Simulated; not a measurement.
# P2Ag2K4, PBE: a self-consistent calculation at fixed positions

Program: an electronic-structure code (development build), plane waves with its own PAW datasets. The cell matches entry 8103396 of the Crystallography Open Database, at 0.979 times its volume per atom.

## Input

Lengths are in Å, energies in eV and positions fractional. Keys for the starting density, mixing and convergence are left out.

```yaml
crystal:
  lattice:
    - [4.872134, 3.820055, 0.0]
    - [4.872134, -3.820055, 0.0]
    - [0.0, 0.0, -5.922227]
  atoms:
    - { symbol: P, position: [0.24794, 0.75206, 0.75] }
    - { symbol: P, position: [0.75206, 0.24794, 0.25] }
    - { symbol: Ag, position: [0.5, 0.5, 0.0] }
    - { symbol: Ag, position: [0.5, 0.5, 0.5] }
    - { symbol: K, position: [0.69043, 0.96835, 0.75] }
    - { symbol: K, position: [0.30957, 0.03165, 0.25] }
    - { symbol: K, position: [0.96835, 0.69043, 0.25] }
    - { symbol: K, position: [0.03165, 0.30957, 0.75] }
kpoints:
  mp_grid: { grid: [3, 3, 3], shift: [0.0, 0.0, 0.0] }
magnetization:
  spin_polarized: false
scf:
  occupations: { method: fermi_dirac }
  lower_state_search: "off"
hamiltonian:
  pseudopotentials: { kind: paw }
  xc: pbe
basis:
  ecutwfc: 420
```

## Result

- Free energy: -22846.4660 eV per cell, -2855.8082 eV per atom (its zero depends on the PAW datasets)
- Energy extrapolated to zero smearing: -22846.4656 eV per cell
- Valence electrons: 84
- k-points at the start of the run: 8
- Spin: not polarised

Electrons near each atom are the smooth valence density's integral over a sphere (radii in Å: P 1.39, Ag 1.40, K 1.40). The spheres may overlap, only waves up to 11 Å⁻¹ are summed, and the values aren't ionic charges.

| Atom | Electrons |
|---|---|
| P 1 | 4.49 |
| P 2 | 4.49 |
| Ag 3 | 18.17 |
| Ag 4 | 18.17 |
| K 5 | 7.85 |
| K 6 | 7.85 |
| K 7 | 7.85 |
| K 8 | 7.85 |

Long-wave Fourier components of the smooth valence density, as its integral over the cell times exp(-iG·r), in electrons:

| h k l | d, Å | Re | Im |
|---|---|---|---|
| 0 1 0 | 6.012 | -24.7 | 0.00 |
| 1 0 0 | 6.012 | -24.7 | 0.00 |
| 1 1 0 | 4.872 | 24.6 | 0.00 |
| 0 1 1 | 4.219 | 3.01 | 0.00 |
| 0 1 -1 | 4.219 | -3.01 | 0.00 |
| 1 0 1 | 4.219 | -3.01 | 0.00 |
| 1 0 -1 | 4.219 | 3.01 | 0.00 |
| 1 -1 0 | 3.820 | 19.2 | 0.00 |
| 1 -1 1 | 3.210 | -20.8 | 0.00 |
| 1 -1 -1 | 3.210 | 20.8 | 0.00 |
| 0 2 0 | 3.006 | 23.6 | 0.00 |
| 2 0 0 | 3.006 | 23.6 | 0.00 |
| 1 2 0 | 2.989 | -37.9 | 0.00 |
| 2 1 0 | 2.989 | -37.9 | 0.00 |

This state isn't known to be the ground state.
